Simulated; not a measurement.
# As2Rb2H4O8, PBE: a self-consistent calculation at fixed positions

Program: an electronic-structure code (development build), plane waves with its own PAW datasets. The cell is a known structure type with other elements put in, at an estimated volume. It was generated, and needn't be a real material.

## Input

Lengths are in Å, energies in eV and positions fractional. Keys for the starting density, mixing and convergence are left out.

```yaml
crystal:
  lattice:
    - [6.152009, 0.0, 4.545226]
    - [0.0, 6.188901, 0.0]
    - [-1.578365, 0.0, 4.545226]
  atoms:
    - { symbol: As, position: [0.2458, 0.75, 0.2883] }
    - { symbol: As, position: [0.7542, 0.25, 0.7117] }
    - { symbol: Rb, position: [0.2619, 0.25, 0.7904] }
    - { symbol: Rb, position: [0.7381, 0.75, 0.2096] }
    - { symbol: H, position: [0.413101, 0.75, 0.791759] }
    - { symbol: H, position: [0.586899, 0.25, 0.208241] }
    - { symbol: O, position: [0.3998, 0.75, 0.9987] }
    - { symbol: O, position: [0.6002, 0.25, 0.0013] }
    - { symbol: O, position: [0.3355, 0.75, 0.5204] }
    - { symbol: O, position: [0.6645, 0.25, 0.4796] }
    - { symbol: H, position: [0.0, 0.5, 0.5] }
    - { symbol: H, position: [0.0, 0.0, 0.5] }
    - { symbol: O, position: [0.1303, 0.55, 0.2878] }
    - { symbol: O, position: [0.8697, 0.05, 0.7122] }
    - { symbol: O, position: [0.8697, 0.45, 0.7122] }
    - { symbol: O, position: [0.1303, 0.95, 0.2878] }
kpoints:
  mp_grid: { grid: [3, 3, 4], shift: [0.0, 0.0, 0.5] }
magnetization:
  spin_polarized: false
scf:
  occupations: { method: fermi_dirac }
  lower_state_search: "off"
hamiltonian:
  pseudopotentials: { kind: paw }
  xc: pbe
total_charge: -1
basis:
  ecutwfc: 420
```

## Result

- Free energy: -20834.4201 eV per cell, -1302.1513 eV per atom (its zero depends on the PAW datasets)
- Energy extrapolated to zero smearing: -20834.3977 eV per cell
- Valence electrons: 101
- k-points at the start of the run: 12
- Spin: not polarised

Electrons near each atom are the smooth valence density's integral over a sphere (radii in Å: As 1.40, Rb 1.40, H 0.66, O 0.95). The spheres may overlap, only waves up to 11 Å⁻¹ are summed, and the values aren't ionic charges.

| Atom | Electrons |
|---|---|
| As 1 | 20.19 |
| As 2 | 20.19 |
| Rb 3 | 7.48 |
| Rb 4 | 7.48 |
| H 5 | 1.04 |
| H 6 | 1.04 |
| O 7 | 6.22 |
| O 8 | 6.22 |
| O 9 | 6.14 |
| O 10 | 6.14 |
| H 11 | 0.77 |
| H 12 | 0.77 |
| O 13 | 6.10 |
| O 14 | 6.10 |
| O 15 | 6.10 |
| O 16 | 6.10 |

Long-wave Fourier components of the smooth valence density, as its integral over the cell times exp(-iG·r), in electrons:

| h k l | d, Å | Re | Im |
|---|---|---|---|
| 1 0 0 | 7.303 | 0.37 | 0.00 |
| 1 1 0 | 4.721 | 33.2 | 0.00 |
| 1 -1 0 | 4.721 | -33.2 | 0.00 |
| 0 0 1 | 4.594 | -8.73 | 0.00 |
| 1 0 1 | 4.545 | -33.5 | 0.00 |
| 0 1 1 | 3.689 | 34.9 | 0.00 |
| 0 1 -1 | 3.689 | -34.9 | 0.00 |
| 1 1 1 | 3.663 | -5.84 | 0.00 |
| 1 -1 1 | 3.663 | 5.84 | 0.00 |
| 2 0 0 | 3.651 | -33.3 | 0.00 |
| 1 0 -1 | 3.453 | 15.7 | 0.00 |
| 2 0 1 | 3.392 | -13.8 | 0.00 |
| 2 1 0 | 3.145 | -9.93 | 0.00 |
| 2 -1 0 | 3.145 | 9.93 | 0.00 |

This state isn't known to be the ground state.
